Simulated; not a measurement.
# V2F6K2, r2SCAN: a self-consistent calculation at fixed positions

Program: an electronic-structure code (development build), plane waves with its own PAW datasets. The cell is strained, with displaced atoms. It was generated, and needn't be a real material.

## Input

Lengths are in Å, energies in eV and positions fractional. Keys for the starting density, mixing and convergence are left out.

```yaml
crystal:
  lattice:
    - [8.192164, -0.013251, 0.019383]
    - [-0.006626, 4.121236, -0.002352]
    - [0.009691, -0.002352, 4.101829]
  atoms:
    - { symbol: V, position: [0.230793, 0.489484, 0.54231] }
    - { symbol: V, position: [0.754523, 0.497688, 0.475522] }
    - { symbol: F, position: [0.254039, 0.521776, 0.986194] }
    - { symbol: F, position: [0.749419, 0.520943, 0.965397] }
    - { symbol: F, position: [0.008148, 0.510837, 0.52621] }
    - { symbol: F, position: [0.502997, 0.501196, 0.504717] }
    - { symbol: F, position: [0.243315, 0.010979, 0.509432] }
    - { symbol: F, position: [0.754948, 0.013014, 0.504546] }
    - { symbol: K, position: [0.994085, 0.991359, 0.995299] }
    - { symbol: K, position: [0.490538, 0.994556, 0.033126] }
kpoints:
  mp_grid: { grid: [3, 5, 5], shift: [0.0, 0.0, 0.5] }
magnetization:
  spin_polarized: false
scf:
  occupations: { method: fermi_dirac }
  lower_state_search: "off"
hamiltonian:
  pseudopotentials: { kind: paw }
  xc: r2scan
basis:
  ecutwfc: 500
```

## Result

- Free energy: -13785.5976 eV per cell, -1378.5598 eV per atom (its zero depends on the PAW datasets)
- Energy extrapolated to zero smearing: -13785.3705 eV per cell
- Valence electrons: 86
- k-points at the start of the run: 38
- Spin: not polarised

Electrons near each atom are the smooth valence density's integral over a sphere (radii in Å: V 1.40, F 0.96, K 1.40). The spheres may overlap, only waves up to 11 Å⁻¹ are summed, and the values aren't ionic charges.

| Atom | Electrons |
|---|---|
| V 1 | 12.89 |
| V 2 | 12.39 |
| F 3 | 6.79 |
| F 4 | 6.76 |
| F 5 | 6.81 |
| F 6 | 6.74 |
| F 7 | 6.76 |
| F 8 | 6.76 |
| K 9 | 7.84 |
| K 10 | 7.83 |

Long-wave Fourier components of the smooth valence density, as its integral over the cell times exp(-iG·r), in electrons:

| h k l | d, Å | Re | Im |
|---|---|---|---|
| 1 0 0 | 8.192 | 2.03 | -0.29 |
| 0 1 0 | 4.121 | -19.6 | 0.96 |
| 0 0 1 | 4.102 | -19.4 | 3.61 |
| 2 0 0 | 4.096 | -19.4 | -1.31 |
| 1 -1 0 | 3.686 | -0.39 | -0.40 |
| 1 1 0 | 3.677 | -1.09 | 0.28 |
| 1 0 1 | 3.675 | 1.55 | 2.14 |
| 1 0 -1 | 3.661 | -5.02 | -2.80 |
| 2 -1 0 | 2.910 | 15.2 | 1.99 |
| 0 1 -1 | 2.909 | 15.1 | 6.91 |
| 0 1 1 | 2.906 | 14.9 | -1.04 |
| 2 0 1 | 2.905 | 15.6 | 0.70 |
| 2 1 0 | 2.901 | 14.8 | 3.70 |
| 2 0 -1 | 2.892 | 13.9 | 6.24 |

This state isn't known to be the ground state.
